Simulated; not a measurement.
# Co4Cr2Ga2, PBE: a self-consistent calculation at fixed positions

Program: an electronic-structure code (development build), plane waves with its own PAW datasets. The cell is disordered. It was generated, and needn't be a real material.

## Input

Lengths are in Å, energies in eV and positions fractional. Keys for the starting density, mixing and convergence are left out.

```yaml
crystal:
  lattice:
    - [5.100121, 0.697277, -0.248566]
    - [0.698637, 4.096834, -0.236246]
    - [-0.072584, 0.919433, 4.977428]
  atoms:
    - { symbol: Co, position: [0.349773, 0.96231, 0.640545] }
    - { symbol: Co, position: [0.440415, 0.456442, 0.452845] }
    - { symbol: Co, position: [0.656662, 0.490961, 0.023085] }
    - { symbol: Co, position: [0.226024, 0.85718, 0.085307] }
    - { symbol: Cr, position: [0.923311, 0.396979, 0.48652] }
    - { symbol: Cr, position: [0.788766, 0.982867, 0.809043] }
    - { symbol: Ga, position: [0.104254, 0.424995, 0.922931] }
    - { symbol: Ga, position: [0.730927, 0.982621, 0.303308] }
kpoints:
  mp_grid: { grid: [4, 5, 4], shift: [0.5, 0.5, 0.0] }
magnetization:
  spin_polarized: false
scf:
  occupations: { method: fermi_dirac }
  lower_state_search: "off"
hamiltonian:
  pseudopotentials: { kind: paw }
  xc: pbe
basis:
  ecutwfc: 420
```

## Result

- Free energy: -34822.7391 eV per cell, -4352.8424 eV per atom (its zero depends on the PAW datasets)
- Energy extrapolated to zero smearing: -34822.5199 eV per cell
- Valence electrons: 122
- k-points at the start of the run: 40
- Spin: not polarised

Electrons near each atom are the smooth valence density's integral over a sphere (radii in Å: Co 1.39, Cr 1.40, Ga 1.40). The spheres may overlap, only waves up to 11 Å⁻¹ are summed, and the values aren't ionic charges.

| Atom | Electrons |
|---|---|
| Co 1 | 16.89 |
| Co 2 | 16.96 |
| Co 3 | 17.02 |
| Co 4 | 16.96 |
| Cr 5 | 13.60 |
| Cr 6 | 13.71 |
| Ga 7 | 12.61 |
| Ga 8 | 12.58 |

Long-wave Fourier components of the smooth valence density, as the integral over the cell of the density times exp(-iG·r), in electrons:

| h k l | d, Å | Re | Im |
|---|---|---|---|
| 0 0 1 | 5.010 | 2.57 | 2.14 |
| 1 0 0 | 4.898 | -8.01 | 1.27 |
| 0 1 0 | 3.930 | -1.96 | 0.76 |
| 1 1 0 | 3.668 | 10.8 | -9.81 |
| 1 0 -1 | 3.647 | 5.70 | -2.33 |
| 1 0 1 | 3.374 | 15.2 | 5.48 |
| 0 1 1 | 3.324 | 2.13 | 20.2 |
| 1 1 1 | 3.065 | 12.5 | -19.1 |
| 0 1 -1 | 2.904 | -4.27 | 3.31 |
| 1 1 -1 | 2.864 | 2.57 | 8.84 |
| 1 -1 0 | 2.687 | -8.61 | 0.18 |
| 1 -1 -1 | 2.516 | 2.11 | -2.86 |
| 0 0 2 | 2.505 | 23.8 | 0.65 |
| 2 0 0 | 2.449 | -18.6 | 5.25 |

This state isn't known to be the ground state. Spin polarisation was switched off, and a magnetic state may lie much lower.
